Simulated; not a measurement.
# P8B2, PBEsol: a self-consistent calculation at fixed positions

Program: an electronic-structure code (development build), plane waves with its own PAW datasets. The cell is a known structure type with other elements put in, then strained and with its atoms displaced. It was generated, and needn't be a real material.

## Input

Lengths are in Å, energies in eV and positions fractional. Keys for the starting density, mixing and convergence are left out.

```yaml
crystal:
  lattice:
    - [5.090036, -0.000881, 0.126729]
    - [2.545917, -5.023915, -0.024782]
    - [-0.140022, -0.095457, -5.416475]
  atoms:
    - { symbol: P, position: [0.723022, 0.974577, 0.701586] }
    - { symbol: P, position: [0.267087, 0.031374, 0.19931] }
    - { symbol: P, position: [0.726462, 0.019544, 0.30041] }
    - { symbol: P, position: [0.285118, 0.949012, 0.809765] }
    - { symbol: B, position: [0.176925, 0.656537, 0.749503] }
    - { symbol: B, position: [0.836936, 0.32641, 0.240718] }
    - { symbol: P, position: [0.35328, 0.650405, 0.385408] }
    - { symbol: P, position: [0.655934, 0.359498, 0.889504] }
    - { symbol: P, position: [0.011509, 0.352045, 0.680892] }
    - { symbol: P, position: [0.008513, 0.629056, 0.119761] }
kpoints:
  mp_grid: { grid: [4, 4, 4], shift: [0.5, 0.0, 0.5] }
magnetization:
  spin_polarized: false
scf:
  occupations: { method: fermi_dirac }
  lower_state_search: "off"
hamiltonian:
  pseudopotentials: { kind: paw }
  xc: pbesol
basis:
  ecutwfc: 420
```

## Result

- Free energy: -6221.2983 eV per cell, -622.1298 eV per atom (its zero depends on the PAW datasets)
- Energy extrapolated to zero smearing: -6221.2349 eV per cell
- Valence electrons: 46
- k-points at the start of the run: 32
- Spin: not polarised

Electrons near each atom are the smooth valence density's integral over a sphere (radii in Å: P 1.39, B 1.15). The spheres may overlap, only waves up to 11 Å⁻¹ are summed, and the values aren't ionic charges.

| Atom | Electrons |
|---|---|
| P 1 | 4.82 |
| P 2 | 4.97 |
| P 3 | 4.92 |
| P 4 | 5.12 |
| B 5 | 2.83 |
| B 6 | 2.78 |
| P 7 | 4.73 |
| P 8 | 4.88 |
| P 9 | 4.84 |
| P 10 | 4.70 |

Long-wave Fourier components of the smooth valence density, as its integral over the cell times exp(-iG·r), in electrons:

| h k l | d, Å | Re | Im |
|---|---|---|---|
| 0 0 1 | 5.409 | 1.54 | 0.69 |
| 0 1 0 | 5.021 | 2.47 | 0.28 |
| 1 1 0 | 4.540 | 2.60 | -0.36 |
| 1 0 0 | 4.534 | 2.67 | -0.35 |
| 0 1 1 | 3.746 | 0.14 | -1.33 |
| 0 1 -1 | 3.617 | -1.36 | -0.32 |
| 1 0 -1 | 3.584 | 0.38 | -0.26 |
| 1 1 -1 | 3.529 | -0.49 | -0.91 |
| 1 1 1 | 3.428 | -0.06 | -1.28 |
| 1 0 1 | 3.374 | 1.19 | 0.18 |
| 1 2 0 | 2.798 | -5.45 | 0.13 |
| 1 -1 0 | 2.794 | -6.10 | 0.62 |
| 0 0 2 | 2.704 | -6.80 | 0.33 |
| 2 1 0 | 2.542 | -4.99 | -0.03 |

This state isn't known to be the ground state.
